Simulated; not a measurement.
# Ta4O10, a composed functional: a self-consistent calculation at fixed positions

Program: an electronic-structure code (development build), plane waves with its own PAW datasets. The cell is strained, with displaced atoms. It was generated, and needn't be a real material.

## Input

Lengths are in Å, energies in eV and positions fractional. Keys for the starting density, mixing and convergence are left out.

```yaml
crystal:
  lattice:
    - [6.42568664, 2.41057038, -0.02821809]
    - [6.38851346, -2.3126512, -0.01535202]
    - [1.38328496, 0.02463152, -5.35862409]
  atoms:
    - { symbol: Ta, position: [0.37731237, 0.90049647, 0.73768191] }
    - { symbol: Ta, position: [0.1106428, 0.61271871, 0.74936674] }
    - { symbol: Ta, position: [0.60216038, 0.11705812, 0.25794323] }
    - { symbol: Ta, position: [0.88757134, 0.39365407, 0.21790467] }
    - { symbol: O, position: [0.09989497, 0.90380921, 0.72414389] }
    - { symbol: O, position: [0.89763819, 0.10648112, 0.23614939] }
    - { symbol: O, position: [0.42591434, 0.33987036, 0.02023772] }
    - { symbol: O, position: [0.64821717, 0.5721069, 0.49817933] }
    - { symbol: O, position: [0.57156688, 0.64784592, 0.00905446] }
    - { symbol: O, position: [0.32047039, 0.45035911, 0.51655172] }
    - { symbol: O, position: [0.7251349, 0.87407942, 0.65348011] }
    - { symbol: O, position: [0.12450735, 0.27945514, 0.86085135] }
    - { symbol: O, position: [0.27081426, 0.12607637, 0.36460261] }
    - { symbol: O, position: [0.85553812, 0.73374766, 0.1523258] }
kpoints:
  mp_grid: { grid: [4, 4, 4], shift: [0.5, 0.0, 0.5] }
magnetization:
  spin_polarized: false
scf:
  occupations: { method: cold, width: 0.1791 }
  lower_state_search: "off"
hamiltonian:
  pseudopotentials: { kind: paw }
  xc:
    exchange: { pbe: { weight: 1.0, kappa: 0.903, mu: 0.1444 } }
    correlation: pbesol
basis:
  ecutwfc: 420
```

## Result

- Free energy: -44994.8567 eV per cell, -3213.9183 eV per atom (its zero depends on the PAW datasets)
- Energy extrapolated to zero smearing: -44994.8567 eV per cell
- Valence electrons: 112
- k-points at the start of the run: 32
- Spin: not polarised

Electrons near each atom are the smooth valence density's integral over a sphere (radii in Å: Ta 1.40, O 0.95). The spheres may overlap, only waves up to 11 Å⁻¹ are summed, and the values aren't ionic charges.

| Atom | Electrons |
|---|---|
| Ta 1 | 12.15 |
| Ta 2 | 13.32 |
| Ta 3 | 12.88 |
| Ta 4 | 12.38 |
| O 5 | 5.82 |
| O 6 | 5.81 |
| O 7 | 6.09 |
| O 8 | 5.85 |
| O 9 | 5.91 |
| O 10 | 6.24 |
| O 11 | 5.81 |
| O 12 | 5.86 |
| O 13 | 5.79 |
| O 14 | 5.83 |

Long-wave Fourier components of the smooth valence density, as its integral over the cell times exp(-iG·r), in electrons:

| h k l | d, Å | Re | Im |
|---|---|---|---|
| 1 1 0 | 6.198 | -11.5 | -0.50 |
| 0 0 1 | 5.354 | 0.15 | -0.31 |
| 1 1 1 | 4.680 | -1.33 | -1.21 |
| 1 0 0 | 4.434 | -0.74 | -0.79 |
| 0 1 0 | 4.393 | -1.24 | -0.14 |
| 1 1 -1 | 3.623 | -0.27 | -1.42 |
| 1 0 1 | 3.587 | 26.5 | 4.41 |
| 0 1 1 | 3.547 | -26.5 | -1.89 |
| 1 0 -1 | 3.265 | -19.8 | 1.14 |
| 0 1 -1 | 3.263 | 17.7 | -3.06 |
| 2 1 0 | 3.131 | 4.00 | -0.43 |
| 2 2 0 | 3.099 | -26.8 | -1.50 |
| 1 2 0 | 3.089 | 2.93 | 0.01 |
| 2 2 1 | 3.036 | -0.27 | -0.01 |

This state isn't known to be the ground state.
